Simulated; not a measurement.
# Rh3Th, PBE: a self-consistent calculation at fixed positions

Program: an electronic-structure code (development build), plane waves with its own PAW datasets. The cell matches entry 1522560 of the Crystallography Open Database, at 0.968 times its volume per atom.

## Input

Lengths are in Å, energies in eV and positions fractional. Keys for the starting density, mixing and convergence are left out.

```yaml
crystal:
  lattice:
    - [4.10120924, 0.0, 0.0]
    - [0.0, 4.10120924, 0.0]
    - [0.0, 0.0, 4.10120924]
  atoms:
    - { symbol: Rh, position: [0.0, 0.5, 0.5] }
    - { symbol: Rh, position: [0.5, 0.0, 0.5] }
    - { symbol: Rh, position: [0.5, 0.5, 0.0] }
    - { symbol: Th, position: [0.0, 0.0, 0.0] }
kpoints:
  mp_grid: { grid: [5, 5, 5], shift: [0.5, 0.5, 0.5] }
magnetization:
  spin_polarized: false
scf:
  occupations: { method: fermi_dirac, width: 0.053 }
  lower_state_search: "off"
hamiltonian:
  pseudopotentials: { kind: paw }
  xc: pbe
basis:
  ecutwfc: 420
```

## Result

- Free energy: -32445.1455 eV per cell, -8111.2864 eV per atom (its zero depends on the PAW datasets)
- Energy extrapolated to zero smearing: -32445.1251 eV per cell
- Valence electrons: 63
- k-points at the start of the run: 10
- Spin: not polarised

Electrons near each atom are the smooth valence density's integral over a sphere (radii in Å: Rh 1.40, Th 1.40). The spheres may overlap, only waves up to 11 Å⁻¹ are summed, and the values aren't ionic charges.

| Atom | Electrons |
|---|---|
| Rh 1 | 16.34 |
| Rh 2 | 16.34 |
| Rh 3 | 16.34 |
| Th 4 | 8.86 |

Long-wave Fourier components of the smooth valence density, as its integral over the cell times exp(-iG·r), in electrons:

| h k l | d, Å | Re | Im |
|---|---|---|---|
| 0 0 1 | 4.101 | -6.76 | 0.00 |
| 0 1 0 | 4.101 | -6.76 | 0.00 |
| 1 0 0 | 4.101 | -6.76 | 0.00 |
| 0 1 1 | 2.900 | -6.82 | 0.00 |
| 0 1 -1 | 2.900 | -6.82 | 0.00 |
| 1 0 1 | 2.900 | -6.82 | 0.00 |
| 1 0 -1 | 2.900 | -6.82 | 0.00 |
| 1 1 0 | 2.900 | -6.82 | 0.00 |
| 1 -1 0 | 2.900 | -6.82 | 0.00 |
| 1 1 1 | 2.368 | 27.2 | 0.00 |
| 1 1 -1 | 2.368 | 27.2 | 0.00 |
| 1 -1 1 | 2.368 | 27.2 | 0.00 |
| 1 -1 -1 | 2.368 | 27.2 | 0.00 |
| 0 0 2 | 2.051 | 21.9 | 0.00 |

This state isn't known to be the ground state.
